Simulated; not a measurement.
# Bi2Mn2Eu, a composed functional: a self-consistent calculation at fixed positions

Program: an electronic-structure code (development build), plane waves with its own PAW datasets. The cell is a known structure type with other elements put in, then strained and with its atoms displaced. It was generated, and needn't be a real material.

## Input

Lengths are in Å, energies in eV and positions fractional. Keys for the starting density, mixing and convergence are left out.

```yaml
crystal:
  lattice:
    - [4.5763, 0.013953, 0.00082]
    - [-2.276066, 3.926526, 0.005399]
    - [0.001375, 0.011243, 7.658279]
  atoms:
    - { symbol: Bi, position: [0.367939, 0.668883, 0.267491] }
    - { symbol: Bi, position: [0.687118, 0.324831, 0.726243] }
    - { symbol: Mn, position: [0.234986, 0.645761, 0.584069] }
    - { symbol: Mn, position: [0.716326, 0.378068, 0.379876] }
    - { symbol: Eu, position: [0.01238, 0.014986, 0.033606] }
kpoints:
  mp_grid: { grid: [5, 5, 3], shift: [0.5, 0.5, 0.0] }
magnetization:
  spin_polarized: false
scf:
  occupations: { method: cold, width: 0.1666 }
hamiltonian:
  pseudopotentials: { kind: paw }
  xc: { exchange: r2scan, correlation: pbe }
basis:
  ecutwfc: 500
```

## Result

- Free energy: -41392.7539 eV per cell, -8278.5508 eV per atom (its zero depends on the PAW datasets)
- Energy extrapolated to zero smearing: -41392.7468 eV per cell
- Valence electrons: 77
- k-points at the start of the run: 38
- Spin: not polarised

Electrons near each atom are the smooth valence density's integral over a sphere (radii in Å: Bi 1.40, Mn 1.40, Eu 1.40). The spheres may overlap, only waves up to 11 Å⁻¹ are summed, and the values aren't ionic charges.

| Atom | Electrons |
|---|---|
| Bi 1 | 13.14 |
| Bi 2 | 13.02 |
| Mn 3 | 14.40 |
| Mn 4 | 14.29 |
| Eu 5 | 14.64 |

Long-wave Fourier components of the smooth valence density, as its integral over the cell times exp(-iG·r), in electrons:

| h k l | d, Å | Re | Im |
|---|---|---|---|
| 0 0 1 | 7.658 | -11.1 | -5.82 |
| 1 0 0 | 3.966 | -0.37 | 0.77 |
| 1 -1 0 | 3.945 | -14.5 | -1.71 |
| 0 1 0 | 3.933 | -13.8 | -0.11 |
| 0 0 2 | 3.829 | -2.11 | -4.05 |
| 1 0 1 | 3.525 | 10.4 | 2.93 |
| 1 0 -1 | 3.519 | 14.5 | -2.27 |
| 1 -1 -1 | 3.509 | 18.3 | 8.11 |
| 1 -1 1 | 3.506 | 30.4 | -3.96 |
| 0 1 1 | 3.503 | 29.6 | -2.49 |
| 0 1 -1 | 3.495 | 17.5 | -2.91 |
| 1 0 2 | 2.757 | 0.56 | -12.8 |
| 1 0 -2 | 2.752 | 31.0 | 0.74 |
| 1 -1 -2 | 2.749 | 0.44 | 1.49 |

This state isn't known to be the ground state.
